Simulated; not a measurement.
# RhLiO2, a composed functional: a self-consistent calculation at fixed positions

Program: an electronic-structure code (development build), plane waves with its own PAW datasets. The cell is strained, with displaced atoms. It was generated, and needn't be a real material.

## Input

Lengths are in Å, energies in eV and positions fractional. Keys for the starting density, mixing and convergence are left out.

```yaml
crystal:
  lattice:
    - [2.931789, -0.130454, 0.04426]
    - [-1.578871, 2.655155, -0.045537]
    - [-1.433696, 0.885876, 4.747311]
  atoms:
    - { symbol: Rh, position: [0.140922, 0.087607, 0.989986], spin: 1.0 }
    - { symbol: Li, position: [0.457863, 0.473672, 0.498179] }
    - { symbol: O, position: [0.271338, 0.689695, 0.800803] }
    - { symbol: O, position: [0.699288, 0.286188, 0.270855] }
kpoints:
  mp_grid: { grid: [5, 4, 2], shift: [0, 0, 0] }
magnetization:
  spin_polarized: true
scf:
  occupations: { method: fermi_dirac, width: 0.0465 }
hamiltonian:
  pseudopotentials: { kind: paw }
  xc:
    exchange: hjs_pbesol
    correlation: pbesol
    exx: { coeff: 0.195, omega: 0.258 }
basis:
  ecutwfc: 420
```

## Result

The hybrid ran on the mesh above. Its free energy and density were then corrected to a 7×7×4 mesh, by adding the change that a PBEsol run showed between the two meshes.

- Free energy: -7679.0803 eV per cell, -1919.7701 eV per atom (its zero depends on the PAW datasets)
- Valence electrons: 32
- k-points at the start of the run: 22
- Spin: collinear
- Total spin moment of the cell: about -0.1 μB

Electrons near each atom are the smooth valence density's integral over a sphere (radii in Å: Rh 1.40, Li 1.40, O 0.95). The spheres may overlap, only waves up to 11 Å⁻¹ are summed, and the values aren't ionic charges. The spin moments are the program's own, from other spheres that don't overlap.

| Atom | Electrons | Spin moment, μB |
|---|---|---|
| Rh 1 | 17.52 | 0.04 |
| Li 2 | 3.58 | 0.00 |
| O 3 | 5.91 | 0.01 |
| O 4 | 5.80 | 0.02 |

Long-wave Fourier components of the smooth valence density, as the integral over the cell of the density times exp(-iG·r), in electrons:

| h k l | d, Å | Re | Im |
|---|---|---|---|
| 0 0 1 | 4.775 | 12.4 | 0.56 |
| 1 -1 -1 | 2.585 | 10.1 | -2.94 |
| 0 1 0 | 2.548 | 3.76 | -5.26 |
| 1 -1 0 | 2.509 | 3.49 | -2.94 |
| 1 0 0 | 2.424 | 2.08 | -7.13 |
| 0 1 1 | 2.417 | 2.04 | -2.69 |
| 0 0 2 | 2.388 | 3.53 | 4.37 |
| 1 0 -1 | 2.309 | -0.55 | -8.34 |
| 0 1 -1 | 2.111 | 13.2 | -2.18 |
| 1 -1 -2 | 2.094 | 13.3 | -0.40 |
| 1 0 1 | 2.039 | 12.0 | -5.34 |
| 1 -1 1 | 1.977 | 1.65 | -1.29 |
| 0 1 2 | 1.903 | 5.01 | -3.14 |
| 1 0 -2 | 1.849 | 1.85 | -5.10 |

This state isn't known to be the ground state. The atoms' spin moments are those before the correction to the finer mesh.
